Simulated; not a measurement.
# TiNi3, a composed functional: a self-consistent calculation at fixed positions

Program: an electronic-structure code (development build), plane waves with its own PAW datasets. The cell is a known structure type with other elements put in, then strained and with its atoms displaced. It was generated, and needn't be a real material.

## Input

Lengths are in Å, energies in eV and positions fractional. Keys for the starting density, mixing and convergence are left out.

```yaml
crystal:
  lattice:
    - [3.69386, 0.038821, 0.040079]
    - [0.038821, 3.56382, -0.042073]
    - [0.040079, -0.042073, 3.745476]
  atoms:
    - { symbol: Ti, position: [0.004714, 0.995786, 0.002764] }
    - { symbol: Ni, position: [0.9978, 0.506312, 0.516034] }
    - { symbol: Ni, position: [0.501006, 0.99922, 0.490821] }
    - { symbol: Ni, position: [0.505401, 0.485434, 0.988167] }
kpoints:
  mp_grid: { grid: [5, 5, 5], shift: [0.0, 0.0, 0.5] }
magnetization:
  spin_polarized: false
scf:
  occupations: { method: methfessel_paxton, width: 0.0841 }
  lower_state_search: "off"
hamiltonian:
  pseudopotentials: { kind: paw }
  xc: { exchange: pbe, correlation: none }
basis:
  ecutwfc: 420
```

## Result

- Free energy: -19885.1572 eV per cell, -4971.2893 eV per atom (its zero depends on the PAW datasets)
- Energy extrapolated to zero smearing: -19885.1571 eV per cell
- Valence electrons: 66
- k-points at the start of the run: 63
- Spin: not polarised

Electrons near each atom are the smooth valence density's integral over a sphere (radii in Å: Ti 1.40, Ni 1.38). The spheres may overlap, only waves up to 11 Å⁻¹ are summed, and the values aren't ionic charges.

| Atom | Electrons |
|---|---|
| Ti 1 | 11.11 |
| Ni 2 | 17.85 |
| Ni 3 | 17.83 |
| Ni 4 | 17.85 |

Long-wave Fourier components of the smooth valence density, as its integral over the cell times exp(-iG·r), in electrons:

| h k l | d, Å | Re | Im |
|---|---|---|---|
| 0 0 1 | 3.744 | -6.38 | 1.60 |
| 1 0 0 | 3.693 | -6.44 | 0.55 |
| 0 1 0 | 3.562 | -6.37 | -0.47 |
| 1 0 1 | 2.658 | -6.19 | 0.96 |
| 0 1 -1 | 2.611 | -6.21 | 1.50 |
| 1 0 -1 | 2.601 | -6.06 | -0.98 |
| 1 1 0 | 2.592 | -6.21 | 1.06 |
| 0 1 1 | 2.551 | -6.10 | -4.54 |
| 1 -1 0 | 2.536 | -6.25 | -2.44 |
| 1 1 -1 | 2.133 | 38.1 | 0.06 |
| 1 -1 1 | 2.131 | 38.1 | -0.95 |
| 1 1 1 | 2.130 | 37.9 | 0.56 |
| 1 -1 -1 | 2.070 | 36.8 | -1.41 |
| 0 0 2 | 1.872 | 33.6 | 0.47 |

This state isn't known to be the ground state.
